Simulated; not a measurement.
# BaAu2, r2SCAN: a self-consistent calculation at fixed positions

Program: an electronic-structure code (development build), plane waves with its own PAW datasets. The cell is a slab in vacuum. It was generated, and needn't be a real material.

## Input

Lengths are in Å, energies in eV and positions fractional. Keys for the starting density, mixing and convergence are left out.

```yaml
crystal:
  lattice:
    - [4.608765, 0.0, 0.0]
    - [-2.545685, -5.887888, 0.0]
    - [0.0, 0.0, 17.9672281]
  atoms:
    - { symbol: Ba, position: [0.884099, 0.752273, 0.49527309] }
    - { symbol: Au, position: [0.159923, 0.314426, 0.52691645] }
    - { symbol: Au, position: [0.593941, 0.175751, 0.47308355] }
kpoints:
  mp_grid: { grid: [4, 3, 1], shift: [0.0, 0.5, 0.0] }
magnetization:
  spin_polarized: false
scf:
  occupations: { method: fermi_dirac, width: 0.0438 }
  lower_state_search: "off"
hamiltonian:
  pseudopotentials: { kind: paw }
  xc: r2scan
efield:
  axis: 3
  dipole_correction: true
  amplitude: -0.139
basis:
  ecutwfc: 500
```

## Result

- Free energy: -32291.6417 eV per cell, -10763.8806 eV per atom (its zero depends on the PAW datasets)
- Energy extrapolated to zero smearing: -32291.6414 eV per cell
- Valence electrons: 48
- k-points at the start of the run: 7
- Spin: not polarised

Electrons near each atom are the smooth valence density's integral over a sphere (radii in Å: Ba 1.40, Au 1.40). The spheres may overlap, only waves up to 11 Å⁻¹ are summed, and the values aren't ionic charges.

| Atom | Electrons |
|---|---|
| Ba 1 | 7.30 |
| Au 2 | 17.89 |
| Au 3 | 17.90 |

Long-wave Fourier components of the smooth valence density, as its integral over the cell times exp(-iG·r), in electrons:

| h k l | d, Å | Re | Im |
|---|---|---|---|
| 0 0 1 | 17.967 | -46.5 | -0.25 |
| 0 0 2 | 8.984 | 42.5 | 0.47 |
| 0 0 3 | 5.989 | -36.6 | -0.63 |
| 0 1 0 | 5.888 | 1.05 | -23.5 |
| 0 1 1 | 5.595 | -0.75 | 20.3 |
| 0 1 -1 | 5.595 | -1.29 | 25.3 |
| 0 1 2 | 4.925 | 0.43 | -16.2 |
| 0 1 -2 | 4.925 | 1.43 | -25.4 |
| 0 0 4 | 4.492 | 29.7 | 0.71 |
| 1 -1 0 | 4.349 | -0.96 | 1.05 |
| 1 0 0 | 4.230 | -0.49 | -0.81 |
| 1 -1 1 | 4.227 | -2.49 | 2.49 |
| 1 -1 -1 | 4.227 | 4.31 | -4.47 |
| 0 1 3 | 4.199 | -0.13 | 11.6 |

This state isn't known to be the ground state.
